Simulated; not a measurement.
# Cu2N2, RPBE: a self-consistent calculation at fixed positions

Program: an electronic-structure code (development build), plane waves with its own PAW datasets. The cell is a known structure type with other elements put in, at an estimated volume. It was generated, and needn't be a real material.

## Input

Lengths are in Å, energies in eV and positions fractional. Keys for the starting density, mixing and convergence are left out.

```yaml
crystal:
  lattice:
    - [3.1725334, 0.0, 0.0]
    - [-1.5862667, 2.74749507, 0.0]
    - [0.0, 0.0, 5.07848577]
  atoms:
    - { symbol: Cu, position: [0.3333, 0.6667, 0.0] }
    - { symbol: Cu, position: [0.6666, 0.3333, 0.5] }
    - { symbol: "N", position: [0.3333, 0.6667, 0.3821] }
    - { symbol: "N", position: [0.6666, 0.3333, 0.8821] }
kpoints:
  mp_grid: { grid: [7, 7, 4], shift: [0.0, 0.0, 0.5] }
magnetization:
  spin_polarized: false
scf:
  occupations: { method: fermi_dirac, width: 0.0118 }
  lower_state_search: "off"
hamiltonian:
  pseudopotentials: { kind: paw }
  xc: rpbe
basis:
  ecutwfc: 420
```

## Result

- Free energy: -14027.6582 eV per cell, -3506.9146 eV per atom (its zero depends on the PAW datasets)
- Energy extrapolated to zero smearing: -14027.6571 eV per cell
- Valence electrons: 48
- k-points at the start of the run: 32
- Spin: not polarised

Electrons near each atom are the smooth valence density's integral over a sphere (radii in Å: Cu 1.40, N 1.02). The spheres may overlap, only waves up to 11 Å⁻¹ are summed, and the values aren't ionic charges.

| Atom | Electrons |
|---|---|
| Cu 1 | 19.36 |
| Cu 2 | 19.36 |
| N 3 | 4.78 |
| N 4 | 4.78 |

Long-wave Fourier components of the smooth valence density, as its integral over the cell times exp(-iG·r), in electrons:

| h k l | d, Å | Re | Im |
|---|---|---|---|
| 0 1 0 | 2.748 | -16.9 | 0.00 |
| 1 0 0 | 2.748 | -16.9 | -0.01 |
| 1 -1 0 | 2.748 | -16.9 | -0.01 |
| 0 0 2 | 2.539 | 27.1 | 5.72 |
| 0 1 1 | 2.417 | 3.16 | 18.9 |
| 0 1 -1 | 2.417 | -3.16 | 18.9 |
| 1 0 1 | 2.417 | -3.15 | -18.9 |
| 1 0 -1 | 2.417 | 3.16 | -18.9 |
| 1 -1 1 | 2.417 | 3.15 | 18.9 |
| 1 -1 -1 | 2.417 | -3.16 | 18.9 |
| 0 1 2 | 1.865 | -10.9 | -1.73 |
| 0 1 -2 | 1.865 | -10.9 | 1.73 |
| 1 0 2 | 1.865 | -10.9 | -1.74 |
| 1 0 -2 | 1.865 | -10.9 | 1.73 |

This state isn't known to be the ground state.
